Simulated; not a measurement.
# LaB6, PBE: a self-consistent calculation at fixed positions

Program: an electronic-structure code (development build), plane waves with its own PAW datasets. The cell is a known structure type with other elements put in, at an estimated volume. It was generated, and needn't be a real material.

## Input

Lengths are in Å, energies in eV and positions fractional. Keys for the starting density, mixing and convergence are left out.

```yaml
crystal:
  lattice:
    - [4.229197, 0.0, 0.0]
    - [0.0, 4.229197, 0.0]
    - [0.0, 0.0, 4.229197]
  atoms:
    - { symbol: La, position: [0.0, 0.0, 0.0] }
    - { symbol: B, position: [0.5, 0.5, 0.207] }
    - { symbol: B, position: [0.5, 0.5, 0.793] }
    - { symbol: B, position: [0.207, 0.5, 0.5] }
    - { symbol: B, position: [0.793, 0.5, 0.5] }
    - { symbol: B, position: [0.5, 0.207, 0.5] }
    - { symbol: B, position: [0.5, 0.793, 0.5] }
kpoints:
  mp_grid: { grid: [4, 4, 4], shift: [0.0, 0.0, 0.0] }
magnetization:
  spin_polarized: false
scf:
  occupations: { method: fermi_dirac, width: 0.0556 }
  lower_state_search: "off"
hamiltonian:
  pseudopotentials: { kind: paw }
  xc: pbe
basis:
  ecutwfc: 420
```

## Result

- Free energy: -7189.2370 eV per cell, -1027.0339 eV per atom (its zero depends on the PAW datasets)
- Energy extrapolated to zero smearing: -7189.2224 eV per cell
- Valence electrons: 29
- k-points at the start of the run: 10
- Spin: not polarised

Electrons near each atom are the smooth valence density's integral over a sphere (radii in Å: La 1.40, B 1.15). The spheres may overlap, only waves up to 11 Å⁻¹ are summed, and the values aren't ionic charges.

| Atom | Electrons |
|---|---|
| La 1 | 8.16 |
| B 2 | 3.51 |
| B 3 | 3.51 |
| B 4 | 3.51 |
| B 5 | 3.51 |
| B 6 | 3.51 |
| B 7 | 3.51 |

Long-wave Fourier components of the smooth valence density, as its integral over the cell times exp(-iG·r), in electrons:

| h k l | d, Å | Re | Im |
|---|---|---|---|
| 0 0 1 | 4.229 | -0.89 | 0.00 |
| 0 1 0 | 4.229 | -0.89 | 0.00 |
| 1 0 0 | 4.229 | -0.89 | 0.00 |
| 0 1 1 | 2.990 | 5.24 | 0.00 |
| 0 1 -1 | 2.990 | 5.24 | 0.00 |
| 1 0 1 | 2.990 | 5.24 | 0.00 |
| 1 0 -1 | 2.990 | 5.24 | 0.00 |
| 1 1 0 | 2.990 | 5.24 | 0.00 |
| 1 -1 0 | 2.990 | 5.24 | 0.00 |
| 1 1 1 | 2.442 | 4.21 | 0.00 |
| 1 1 -1 | 2.442 | 4.21 | 0.00 |
| 1 -1 1 | 2.442 | 4.21 | 0.00 |
| 1 -1 -1 | 2.442 | 4.21 | 0.00 |
| 0 0 2 | 2.115 | 3.23 | 0.00 |

This state isn't known to be the ground state.
